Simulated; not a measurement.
# HoSi2, PBE: a self-consistent calculation at fixed positions

Program: an electronic-structure code (development build), plane waves with its own PAW datasets. The cell is a known structure type with other elements put in, at an estimated volume. It was generated, and needn't be a real material.

## Input

Lengths are in Å, energies in eV and positions fractional. Keys for the starting density, mixing and convergence are left out.

```yaml
crystal:
  lattice:
    - [1.90368, 3.297269, 0.0]
    - [-1.90368, 3.297269, 0.0]
    - [0.0, 0.0, 4.137513]
  atoms:
    - { symbol: Ho, position: [0.0, 0.0, 0.0] }
    - { symbol: Si, position: [0.3333, 0.3334, 0.5] }
    - { symbol: Si, position: [0.6666, 0.6667, 0.5] }
kpoints:
  mp_grid: { grid: [6, 6, 4], shift: [0.0, 0.0, 0.0] }
magnetization:
  spin_polarized: false
scf:
  occupations: { method: cold, width: 0.0253 }
  lower_state_search: "off"
hamiltonian:
  pseudopotentials: { kind: paw }
  xc: pbe
basis:
  ecutwfc: 420
```

## Result

- Free energy: -12589.6909 eV per cell, -4196.5636 eV per atom (its zero depends on the PAW datasets)
- Energy extrapolated to zero smearing: -12589.6901 eV per cell
- Valence electrons: 29
- k-points at the start of the run: 39
- Spin: not polarised

Electrons near each atom are the smooth valence density's integral over a sphere (radii in Å: Ho 1.40, Si 1.40). The spheres may overlap, only waves up to 11 Å⁻¹ are summed, and the values aren't ionic charges.

| Atom | Electrons |
|---|---|
| Ho 1 | 19.10 |
| Si 2 | 3.97 |
| Si 3 | 3.97 |

Long-wave Fourier components of the smooth valence density, as its integral over the cell times exp(-iG·r), in electrons:

| h k l | d, Å | Re | Im |
|---|---|---|---|
| 0 0 1 | 4.138 | 12.1 | 0.00 |
| 0 1 0 | 3.297 | 13.0 | 0.00 |
| 1 0 0 | 3.297 | 13.0 | 0.00 |
| 1 1 0 | 3.297 | 13.0 | 0.00 |
| 0 1 1 | 2.579 | 12.7 | 0.00 |
| 0 1 -1 | 2.579 | 12.7 | 0.00 |
| 1 0 1 | 2.579 | 12.7 | 0.00 |
| 1 0 -1 | 2.579 | 12.7 | 0.00 |
| 1 1 1 | 2.579 | 12.7 | 0.00 |
| 1 1 -1 | 2.579 | 12.7 | 0.00 |
| 0 0 2 | 2.069 | 9.95 | 0.00 |
| 1 -1 0 | 1.904 | 8.70 | 0.00 |
| 1 2 0 | 1.904 | 8.70 | 0.00 |
| 2 1 0 | 1.904 | 8.70 | 0.00 |

This state isn't known to be the ground state.
